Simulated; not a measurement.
# Pt3Ca3Sb3, r2SCAN: a self-consistent calculation at fixed positions

Program: an electronic-structure code (development build), plane waves with its own PAW datasets. The cell is a known structure type with other elements put in, at an estimated volume. It was generated, and needn't be a real material.

## Input

Lengths are in Å, energies in eV and positions fractional. Keys for the starting density, mixing and convergence are left out.

```yaml
crystal:
  lattice:
    - [7.240729, 0.0, 0.0]
    - [-3.620365, 6.270658, 0.0]
    - [0.0, 0.0, 4.29177]
  atoms:
    - { symbol: Pt, position: [0.2492, 0.0, 0.0] }
    - { symbol: Pt, position: [0.7508, 0.7508, 0.0] }
    - { symbol: Pt, position: [0.0, 0.2492, 0.0] }
    - { symbol: Ca, position: [0.5854, 0.0, 0.5] }
    - { symbol: Ca, position: [0.4146, 0.4146, 0.5] }
    - { symbol: Ca, position: [0.0, 0.5854, 0.5] }
    - { symbol: Sb, position: [0.3333, 0.6667, 0.0] }
    - { symbol: Sb, position: [0.6667, 0.3333, 0.0] }
    - { symbol: Sb, position: [0.0, 0.0, 0.5] }
kpoints:
  mp_grid: { grid: [3, 3, 4], shift: [0.0, 0.0, 0.0] }
magnetization:
  spin_polarized: false
scf:
  occupations: { method: methfessel_paxton, width: 0.2451 }
  lower_state_search: "off"
hamiltonian:
  pseudopotentials: { kind: paw }
  xc: r2scan
basis:
  ecutwfc: 500
```

## Result

- Free energy: -62581.0705 eV per cell, -6953.4523 eV per atom (its zero depends on the PAW datasets)
- Energy extrapolated to zero smearing: -62581.0628 eV per cell
- Valence electrons: 129
- k-points at the start of the run: 12
- Spin: not polarised

Electrons near each atom are the smooth valence density's integral over a sphere (radii in Å: Pt 1.40, Ca 1.40, Sb 1.40). The spheres may overlap, only waves up to 11 Å⁻¹ are summed, and the values aren't ionic charges.

| Atom | Electrons |
|---|---|
| Pt 1 | 16.97 |
| Pt 2 | 16.97 |
| Pt 3 | 16.97 |
| Ca 4 | 8.53 |
| Ca 5 | 8.53 |
| Ca 6 | 8.53 |
| Sb 7 | 13.35 |
| Sb 8 | 13.35 |
| Sb 9 | 13.23 |

Long-wave Fourier components of the smooth valence density, as its integral over the cell times exp(-iG·r), in electrons:

| h k l | d, Å | Re | Im |
|---|---|---|---|
| 0 1 0 | 6.271 | 9.97 | 0.00 |
| 1 0 0 | 6.271 | 9.97 | 0.00 |
| 1 -1 0 | 6.271 | 9.96 | 0.00 |
| 0 0 1 | 4.292 | 31.7 | 0.00 |
| 1 1 0 | 3.620 | 10.1 | -13.0 |
| 2 -1 0 | 3.620 | 10.1 | 13.0 |
| 1 -2 0 | 3.620 | 10.1 | -13.0 |
| 1 0 1 | 3.542 | -2.96 | 0.00 |
| 1 0 -1 | 3.542 | -2.96 | 0.00 |
| 0 1 1 | 3.542 | -2.96 | 0.00 |
| 0 1 -1 | 3.542 | -2.96 | 0.00 |
| 1 -1 1 | 3.542 | -2.96 | 0.00 |
| 1 -1 -1 | 3.542 | -2.96 | 0.00 |
| 0 2 0 | 3.135 | -0.20 | 0.00 |

This state isn't known to be the ground state.
